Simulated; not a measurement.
# La3NAl, PBE with spin-orbit coupling: a self-consistent calculation at fixed positions

Program: an electronic-structure code (development build), plane waves with its own PAW datasets. The cell is a known structure type with other elements put in, at an estimated volume, with no exact symmetry. It was generated, and needn't be a real material.

## Input

Lengths are in Å, energies in eV and positions fractional. Keys for the starting density, mixing and convergence are left out.

```yaml
crystal:
  lattice:
    - [4.90035878, 0.02602332, -0.04432865]
    - [0.02602332, 4.99662757, -0.02755646]
    - [-0.04432865, -0.02755646, 4.84152149]
  atoms:
    - { symbol: La, position: [0.511382, 0.486483, 0.000304] }
    - { symbol: La, position: [0.994841, 0.50086, 0.491463] }
    - { symbol: La, position: [0.492712, 0.009349, 0.498519] }
    - { symbol: "N", position: [0.497935, 0.509867, 0.508276] }
    - { symbol: Al, position: [0.016418, 0.993527, 0.003474] }
kpoints:
  mp_grid: { grid: [4, 4, 4], shift: [0.5, 0.5, 0.5] }
magnetization:
  noncollinear: true
  spin_orbit: true
scf:
  occupations: { method: fermi_dirac }
hamiltonian:
  pseudopotentials: { kind: paw_fr }
  xc: pbe
basis:
  ecutwfc: 420
```

## Result

- Free energy: -19691.0728 eV per cell, -3938.2146 eV per atom (its zero depends on the PAW datasets)
- Energy extrapolated to zero smearing: -19691.0197 eV per cell
- Valence electrons: 41
- k-points at the start of the run: 32
- Spin: spinor wavefunctions, with every site's spin moment under 0.01 μB

Electrons near each atom are the smooth valence density's integral over a sphere (radii in Å: La 1.40, N 1.02, Al 1.40). The spheres may overlap, only waves up to 11 Å⁻¹ are summed, and the values aren't ionic charges.

| Atom | Electrons |
|---|---|
| La 1 | 8.41 |
| La 2 | 8.39 |
| La 3 | 8.37 |
| N 4 | 4.94 |
| Al 5 | 1.94 |

Long-wave Fourier components of the smooth valence density, as its integral over the cell times exp(-iG·r), in electrons:

| h k l | d, Å | Re | Im |
|---|---|---|---|
| 0 1 0 | 4.996 | -10.0 | -0.67 |
| 1 0 0 | 4.900 | -9.95 | 0.18 |
| 0 0 1 | 4.841 | -9.89 | -0.28 |
| 1 1 0 | 3.516 | -0.24 | -0.26 |
| 0 1 -1 | 3.496 | -0.22 | -0.37 |
| 1 -1 0 | 3.480 | -0.26 | -1.33 |
| 1 0 -1 | 3.475 | -0.25 | 0.81 |
| 0 1 1 | 3.458 | -0.23 | -0.35 |
| 1 0 1 | 3.413 | -0.21 | -0.06 |
| 1 1 -1 | 2.874 | 8.12 | -0.15 |
| 1 -1 -1 | 2.833 | 7.80 | -0.73 |
| 1 -1 1 | 2.819 | 7.65 | 0.04 |
| 1 1 1 | 2.817 | 7.73 | 0.61 |
| 0 2 0 | 2.498 | 11.3 | -0.23 |

This state isn't known to be the ground state.
